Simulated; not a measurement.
# Li2Br4Cs2, PBEsol: a self-consistent calculation at fixed positions

Program: an electronic-structure code (development build), plane waves with its own PAW datasets. The cell is a known structure type with other elements put in, at an estimated volume. It was generated, and needn't be a real material.

## Input

Lengths are in Å, energies in eV and positions fractional. Keys for the starting density, mixing and convergence are left out.

```yaml
crystal:
  lattice:
    - [0.0, 4.339799, 0.0]
    - [7.518075, -2.169899, 0.0]
    - [0.0, 0.0, -7.611554]
  atoms:
    - { symbol: Li, position: [0.1029, 0.2058, 0.25] }
    - { symbol: Li, position: [0.8971, 0.7942, 0.75] }
    - { symbol: Br, position: [0.0, 0.0, 0.0] }
    - { symbol: Br, position: [0.0, 0.0, 0.5] }
    - { symbol: Br, position: [0.3038, 0.6076, 0.75] }
    - { symbol: Br, position: [0.6962, 0.3924, 0.25] }
    - { symbol: Cs, position: [0.6271, 0.2542, 0.75] }
    - { symbol: Cs, position: [0.3729, 0.7458, 0.25] }
kpoints:
  mp_grid: { grid: [4, 3, 3], shift: [0.0, 0.0, 0.0] }
magnetization:
  spin_polarized: false
scf:
  occupations: { method: cold, width: 0.0881 }
  lower_state_search: "off"
hamiltonian:
  pseudopotentials: { kind: paw }
  xc: pbesol
basis:
  ecutwfc: 420
```

## Result

- Free energy: -22536.7474 eV per cell, -2817.0934 eV per atom (its zero depends on the PAW datasets)
- Energy extrapolated to zero smearing: -22536.7474 eV per cell
- Valence electrons: 52
- k-points at the start of the run: 14
- Spin: not polarised

Electrons near each atom are the smooth valence density's integral over a sphere (radii in Å: Li 1.40, Br 1.40, Cs 1.40). The spheres may overlap, only waves up to 11 Å⁻¹ are summed, and the values aren't ionic charges.

| Atom | Electrons |
|---|---|
| Li 1 | 2.78 |
| Li 2 | 2.78 |
| Br 3 | 6.15 |
| Br 4 | 6.15 |
| Br 5 | 6.10 |
| Br 6 | 6.10 |
| Cs 7 | 6.70 |
| Cs 8 | 6.70 |

Long-wave Fourier components of the smooth valence density, as the integral over the cell of the density times exp(-iG·r), in electrons:

| h k l | d, Å | Re | Im |
|---|---|---|---|
| 0 1 0 | 7.518 | 3.77 | 0.00 |
| 0 1 1 | 5.349 | 0.88 | 0.00 |
| 0 1 -1 | 5.349 | -0.88 | 0.00 |
| 1 0 0 | 4.170 | 2.55 | 0.00 |
| 1 -1 0 | 4.170 | 2.55 | 0.00 |
| 0 0 2 | 3.806 | -12.9 | 0.00 |
| 0 2 0 | 3.759 | -2.18 | 0.00 |
| 1 0 1 | 3.657 | -0.97 | 0.00 |
| 1 0 -1 | 3.657 | 0.97 | 0.00 |
| 1 -1 1 | 3.657 | 0.97 | 0.00 |
| 1 -1 -1 | 3.657 | -0.97 | 0.00 |
| 0 1 2 | 3.396 | 11.8 | 0.00 |
| 0 1 -2 | 3.396 | 11.8 | 0.00 |
| 0 2 1 | 3.370 | 4.44 | 0.00 |

This state isn't known to be the ground state.
